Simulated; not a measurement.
# Sr2F2Hg2Sb2, a composed functional: a self-consistent calculation at fixed positions

Program: an electronic-structure code (development build), plane waves with its own PAW datasets. The cell is a known structure type with other elements put in, at an estimated volume. It was generated, and needn't be a real material.

## Input

Lengths are in Å, energies in eV and positions fractional. Keys for the starting density, mixing and convergence are left out.

```yaml
crystal:
  lattice:
    - [4.354606, 0.0, 0.0]
    - [0.0, 4.354606, 0.0]
    - [0.0, 0.0, 9.733507]
  atoms:
    - { symbol: Sr, position: [0.25, 0.25, 0.3424] }
    - { symbol: Sr, position: [0.75, 0.75, 0.6576] }
    - { symbol: F, position: [0.25, 0.75, 0.5] }
    - { symbol: F, position: [0.75, 0.25, 0.5] }
    - { symbol: Hg, position: [0.25, 0.75, 0.0] }
    - { symbol: Hg, position: [0.75, 0.25, 0.0] }
    - { symbol: Sb, position: [0.75, 0.75, 0.1642] }
    - { symbol: Sb, position: [0.25, 0.25, 0.8358] }
kpoints:
  mp_grid: { grid: [4, 4, 2], shift: [0.5, 0.5, 0.0] }
magnetization:
  spin_polarized: false
scf:
  occupations: { method: fermi_dirac }
  lower_state_search: "off"
hamiltonian:
  pseudopotentials: { kind: paw }
  xc: { exchange: { pbe: 0.79, slater: 0.21 }, correlation: pbe }
basis:
  ecutwfc: 420
```

## Result

- Free energy: -48988.5451 eV per cell, -6123.5681 eV per atom (its zero depends on the PAW datasets)
- Energy extrapolated to zero smearing: -48988.5430 eV per cell
- Valence electrons: 104
- k-points at the start of the run: 6
- Spin: not polarised

Electrons near each atom are the smooth valence density's integral over a sphere (radii in Å: Sr 1.40, F 0.96, Hg 1.40, Sb 1.40). The spheres may overlap, only waves up to 11 Å⁻¹ are summed, and the values aren't ionic charges.

| Atom | Electrons |
|---|---|
| Sr 1 | 7.95 |
| Sr 2 | 7.95 |
| F 3 | 6.66 |
| F 4 | 6.66 |
| Hg 5 | 18.85 |
| Hg 6 | 18.85 |
| Sb 7 | 13.36 |
| Sb 8 | 13.36 |

Long-wave Fourier components of the smooth valence density, as its integral over the cell times exp(-iG·r), in electrons:

| h k l | d, Å | Re | Im |
|---|---|---|---|
| 0 0 1 | 9.733 | 28.8 | 0.00 |
| 0 0 2 | 4.867 | 28.9 | 0.00 |
| 0 1 1 | 3.975 | 8.59 | 0.00 |
| 0 1 -1 | 3.975 | -8.59 | 0.00 |
| 1 0 1 | 3.975 | 8.59 | 0.00 |
| 1 0 -1 | 3.975 | -8.59 | 0.00 |
| 0 1 2 | 3.245 | 25.9 | 0.00 |
| 0 1 -2 | 3.245 | -25.9 | 0.00 |
| 1 0 2 | 3.245 | 25.9 | 0.00 |
| 1 0 -2 | 3.245 | -25.9 | 0.00 |
| 0 0 3 | 3.244 | 5.99 | 0.00 |
| 1 1 0 | 3.079 | 9.06 | 0.00 |
| 1 -1 0 | 3.079 | -9.06 | 0.00 |
| 1 1 1 | 2.936 | 9.58 | 0.00 |

This state isn't known to be the ground state.
